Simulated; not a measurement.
# TmHo2BrO4, r2SCAN: a self-consistent calculation at fixed positions

Program: an electronic-structure code (development build), plane waves with its own PAW datasets. The cell is a known structure type with other elements put in, then strained and with its atoms displaced. It was generated, and needn't be a real material.

## Input

Lengths are in Å, energies in eV and positions fractional. Keys for the starting density, mixing and convergence are left out.

```yaml
crystal:
  lattice:
    - [3.715411, -0.039903, 0.104825]
    - [-0.039903, 3.584559, 0.006761]
    - [0.248607, 0.016035, 8.818997]
  atoms:
    - { symbol: Tm, position: [0.989297, 0.015049, 0.995387] }
    - { symbol: Ho, position: [0.495937, 0.475393, 0.724115] }
    - { symbol: Ho, position: [0.509071, 0.519347, 0.266825] }
    - { symbol: Br, position: [0.976801, 0.995801, 0.501] }
    - { symbol: O, position: [0.507738, 0.969702, 0.845872] }
    - { symbol: O, position: [0.978571, 0.523208, 0.861874] }
    - { symbol: O, position: [0.52325, 0.987716, 0.146718] }
    - { symbol: O, position: [0.03269, 0.508972, 0.149589] }
kpoints:
  mp_grid: { grid: [5, 5, 2], shift: [0.5, 0.5, 0.0] }
magnetization:
  spin_polarized: false
scf:
  occupations: { method: fermi_dirac }
  lower_state_search: standard
hamiltonian:
  pseudopotentials: { kind: paw }
  xc: r2scan
basis:
  ecutwfc: 500
```

## Result

- Free energy: -40658.3270 eV per cell, -5082.2909 eV per atom (its zero depends on the PAW datasets)
- Energy extrapolated to zero smearing: -40657.8821 eV per cell
- Valence electrons: 96
- k-points at the start of the run: 26
- Spin: not polarised

Electrons near each atom are the smooth valence density's integral over a sphere (radii in Å: Tm 1.40, Ho 1.40, Br 1.40, O 0.95). The spheres may overlap, only waves up to 11 Å⁻¹ are summed, and the values aren't ionic charges.

| Atom | Electrons |
|---|---|
| Tm 1 | 21.24 |
| Ho 2 | 19.25 |
| Ho 3 | 19.41 |
| Br 4 | 6.17 |
| O 5 | 5.82 |
| O 6 | 5.82 |
| O 7 | 5.85 |
| O 8 | 5.81 |

Long-wave Fourier components of the smooth valence density, as its integral over the cell times exp(-iG·r), in electrons:

| h k l | d, Å | Re | Im |
|---|---|---|---|
| 0 0 1 | 8.808 | 24.4 | 0.41 |
| 0 0 2 | 4.404 | -14.7 | -0.77 |
| 1 0 0 | 3.710 | -9.31 | 2.89 |
| 0 1 0 | 3.584 | -8.90 | 0.32 |
| 1 0 1 | 3.490 | 17.8 | 1.20 |
| 1 0 -1 | 3.352 | 17.2 | 0.73 |
| 0 1 1 | 3.325 | 19.8 | 0.87 |
| 0 1 -1 | 3.314 | 13.4 | -1.12 |
| 0 0 3 | 2.936 | 6.38 | 2.61 |
| 1 0 2 | 2.920 | 43.2 | 3.56 |
| 0 1 2 | 2.786 | 39.6 | 0.35 |
| 0 1 -2 | 2.773 | 42.8 | -3.46 |
| 1 0 -2 | 2.762 | 43.9 | -1.65 |
| 1 -1 0 | 2.607 | 24.4 | 3.15 |

This state isn't known to be the ground state.
